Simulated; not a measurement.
# F6KTeCs2, a composed functional: a self-consistent calculation at fixed positions

Program: an electronic-structure code (development build), plane waves with its own PAW datasets. The cell is a known structure type with other elements put in, at an estimated volume. It was generated, and needn't be a real material.

## Input

Lengths are in Å, energies in eV and positions fractional. Keys for the starting density, mixing and convergence are left out.

```yaml
crystal:
  lattice:
    - [0.0, 4.737752, 4.737752]
    - [4.737752, 0.0, 4.737752]
    - [4.737752, 4.737752, 0.0]
  atoms:
    - { symbol: F, position: [0.775, 0.225, 0.225] }
    - { symbol: F, position: [0.225, 0.775, 0.225] }
    - { symbol: F, position: [0.225, 0.775, 0.775] }
    - { symbol: F, position: [0.775, 0.225, 0.775] }
    - { symbol: F, position: [0.225, 0.225, 0.775] }
    - { symbol: F, position: [0.775, 0.775, 0.225] }
    - { symbol: K, position: [0.5, 0.5, 0.5] }
    - { symbol: Te, position: [0.0, 0.0, 0.0] }
    - { symbol: Cs, position: [0.25, 0.25, 0.25] }
    - { symbol: Cs, position: [0.75, 0.75, 0.75] }
kpoints:
  mp_grid: { grid: [4, 4, 4], shift: [0.0, 0.0, 0.0] }
magnetization:
  spin_polarized: false
scf:
  occupations: { method: fermi_dirac, width: 0.0363 }
  lower_state_search: "off"
hamiltonian:
  pseudopotentials: { kind: paw }
  xc: { exchange: { rpw86: 0.66, pbe: 0.34 }, correlation: vwn5 }
basis:
  ecutwfc: 420
```

## Result

- Free energy: -25126.1395 eV per cell, -2512.6140 eV per atom (its zero depends on the PAW datasets)
- Energy extrapolated to zero smearing: -25126.1246 eV per cell
- Valence electrons: 85
- k-points at the start of the run: 8
- Spin: not polarised

Electrons near each atom are the smooth valence density's integral over a sphere (radii in Å: F 0.96, K 1.40, Te 1.40, Cs 1.40). The spheres may overlap, only waves up to 11 Å⁻¹ are summed, and the values aren't ionic charges.

| Atom | Electrons |
|---|---|
| F 1 | 6.71 |
| F 2 | 6.71 |
| F 3 | 6.71 |
| F 4 | 6.71 |
| F 5 | 6.71 |
| F 6 | 6.71 |
| K 7 | 7.89 |
| Te 8 | 14.04 |
| Cs 9 | 6.68 |
| Cs 10 | 6.68 |

Long-wave Fourier components of the smooth valence density, as its integral over the cell times exp(-iG·r), in electrons:

| h k l | d, Å | Re | Im |
|---|---|---|---|
| 0 0 1 | 5.471 | 11.9 | 0.00 |
| 0 1 0 | 5.471 | 11.9 | 0.00 |
| 1 0 0 | 5.471 | 11.9 | 0.00 |
| 1 1 1 | 5.471 | 11.9 | 0.00 |
| 0 1 1 | 4.738 | 21.6 | 0.00 |
| 1 0 1 | 4.738 | 21.6 | 0.00 |
| 1 1 0 | 4.738 | 21.6 | 0.00 |
| 0 1 -1 | 3.350 | 12.4 | 0.00 |
| 1 0 -1 | 3.350 | 12.4 | 0.00 |
| 1 1 2 | 3.350 | 12.4 | 0.00 |
| 1 -1 0 | 3.350 | 12.4 | 0.00 |
| 1 2 1 | 3.350 | 12.4 | 0.00 |
| 2 1 1 | 3.350 | 12.4 | 0.00 |
| 0 1 2 | 2.857 | 2.50 | 0.00 |

This state isn't known to be the ground state.
